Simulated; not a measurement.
# Hf2Te2Ge2, LDA: a self-consistent calculation at fixed positions

Program: an electronic-structure code (development build), plane waves with its own PAW datasets. The cell is strained, with displaced atoms. It was generated, and needn't be a real material.

## Input

Lengths are in Å, energies in eV and positions fractional. Keys for the starting density, mixing and convergence are left out.

```yaml
crystal:
  lattice:
    - [3.876751, -0.013809, -0.01621]
    - [-0.013809, 3.90321, -0.009871]
    - [-0.035604, -0.021681, 8.510617]
  atoms:
    - { symbol: Hf, position: [0.994443, 0.506086, 0.248457] }
    - { symbol: Hf, position: [0.493096, 0.974823, 0.760183] }
    - { symbol: Te, position: [0.985041, 0.511481, 0.611109] }
    - { symbol: Te, position: [0.5179, 0.971158, 0.361411] }
    - { symbol: Ge, position: [0.958456, 0.005581, 0.9986] }
    - { symbol: Ge, position: [0.476522, 0.500369, 0.997068] }
kpoints:
  mp_grid: { grid: [5, 5, 2], shift: [0.5, 0.0, 0.5] }
magnetization:
  spin_polarized: false
scf:
  occupations: { method: fermi_dirac, width: 0.0902 }
  lower_state_search: "off"
hamiltonian:
  pseudopotentials: { kind: paw }
  xc: lda
basis:
  ecutwfc: 420
```

## Result

- Free energy: -53043.6790 eV per cell, -8840.6132 eV per atom (its zero depends on the PAW datasets)
- Energy extrapolated to zero smearing: -53043.6728 eV per cell
- Valence electrons: 112
- k-points at the start of the run: 25
- Spin: not polarised

Electrons near each atom are the smooth valence density's integral over a sphere (radii in Å: Hf 1.40, Te 1.40, Ge 1.40). The spheres may overlap, only waves up to 11 Å⁻¹ are summed, and the values aren't ionic charges.

| Atom | Electrons |
|---|---|
| Hf 1 | 24.02 |
| Hf 2 | 23.96 |
| Te 3 | 14.26 |
| Te 4 | 14.30 |
| Ge 5 | 13.10 |
| Ge 6 | 13.10 |

Long-wave Fourier components of the smooth valence density, as its integral over the cell times exp(-iG·r), in electrons:

| h k l | d, Å | Re | Im |
|---|---|---|---|
| 0 0 1 | 8.510 | 7.44 | -1.49 |
| 0 0 2 | 4.255 | -18.6 | 2.88 |
| 0 1 0 | 3.903 | -0.42 | 6.48 |
| 1 0 0 | 3.877 | -0.21 | 3.40 |
| 0 1 -1 | 3.555 | 3.72 | -25.0 |
| 0 1 1 | 3.541 | 1.12 | 21.0 |
| 1 0 -1 | 3.539 | -4.37 | 22.9 |
| 1 0 1 | 3.517 | -0.82 | -23.7 |
| 0 1 -2 | 2.884 | -1.42 | -23.9 |
| 1 0 -2 | 2.878 | 2.80 | 21.6 |
| 0 1 2 | 2.869 | -4.02 | 16.2 |
| 1 0 2 | 2.854 | 2.61 | -19.2 |
| 0 0 3 | 2.837 | 27.0 | 4.32 |
| 1 -1 0 | 2.760 | -31.6 | 5.85 |

This state isn't known to be the ground state.
